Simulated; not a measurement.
# BrI3NLi6, LDA: a self-consistent calculation at fixed positions

Program: an electronic-structure code (development build), plane waves with its own PAW datasets. The cell is a crystal's, with a point defect. It was generated, and needn't be a real material.

## Input

Lengths are in Å, energies in eV and positions fractional. Keys for the starting density, mixing and convergence are left out.

```yaml
crystal:
  lattice:
    - [0.043416, 5.01775, 5.163397]
    - [5.05862, -0.110577, 5.317391]
    - [4.842034, 4.955157, 0.106009]
  atoms:
    - { symbol: Br, position: [0.012895, 0.980235, 0.999847] }
    - { symbol: I, position: [0.726716, 0.767399, 0.74886] }
    - { symbol: I, position: [0.244393, 0.273617, 0.232868] }
    - { symbol: "N", position: [0.508121, 0.494779, 0.499655] }
    - { symbol: Li, position: [0.717496, 0.31536, 0.675542] }
    - { symbol: Li, position: [0.673472, 0.327709, 0.319257] }
    - { symbol: Li, position: [0.296821, 0.687864, 0.350903] }
    - { symbol: Li, position: [0.303114, 0.704227, 0.665744] }
    - { symbol: Li, position: [0.682983, 0.669394, 0.300248] }
    - { symbol: Li, position: [0.302265, 0.335519, 0.698856] }
    - { symbol: I, position: [0.010887, 0.956842, 0.500083] }
kpoints:
  mp_grid: { grid: [3, 3, 3], shift: [0.0, 0.0, 0.0] }
magnetization:
  spin_polarized: false
scf:
  occupations: { method: tetrahedron }
  lower_state_search: "off"
hamiltonian:
  pseudopotentials: { kind: paw }
  xc: lda
basis:
  ecutwfc: 420
```

## Result

- Free energy: -26349.4989 eV per cell, -2395.4090 eV per atom (its zero depends on the PAW datasets)
- Valence electrons: 81
- k-points at the start of the run: 14
- Spin: not polarised

Electrons near each atom are the smooth valence density's integral over a sphere (radii in Å: Br 1.40, I 1.40, N 1.02, Li 1.40). The spheres may overlap, only waves up to 11 Å⁻¹ are summed, and the values aren't ionic charges.

| Atom | Electrons |
|---|---|
| Br 1 | 6.03 |
| I 2 | 15.24 |
| I 3 | 15.11 |
| N 4 | 4.90 |
| Li 5 | 2.85 |
| Li 6 | 3.41 |
| Li 7 | 3.64 |
| Li 8 | 3.32 |
| Li 9 | 3.05 |
| Li 10 | 2.85 |
| I 11 | 15.47 |

Long-wave Fourier components of the smooth valence density, as its integral over the cell times exp(-iG·r), in electrons:

| h k l | d, Å | Re | Im |
|---|---|---|---|
| 0 1 0 | 6.016 | 8.03 | 4.81 |
| 1 1 1 | 5.840 | -19.5 | -2.36 |
| 1 0 0 | 5.779 | 8.58 | -1.66 |
| 0 0 1 | 5.678 | -18.5 | 0.10 |
| 1 1 0 | 5.182 | 2.55 | 3.52 |
| 1 0 1 | 5.039 | -25.2 | -2.58 |
| 0 1 1 | 4.922 | -24.6 | -1.21 |
| 1 2 1 | 3.663 | 20.7 | -7.65 |
| 0 1 -1 | 3.627 | 18.8 | -7.64 |
| 2 1 1 | 3.598 | 18.2 | 1.44 |
| 1 -1 0 | 3.583 | 39.5 | -0.10 |
| 1 0 -1 | 3.481 | 17.4 | 1.00 |
| 1 1 2 | 3.462 | 40.8 | 4.60 |
| 1 2 0 | 3.166 | 11.1 | 5.44 |

This state isn't known to be the ground state.
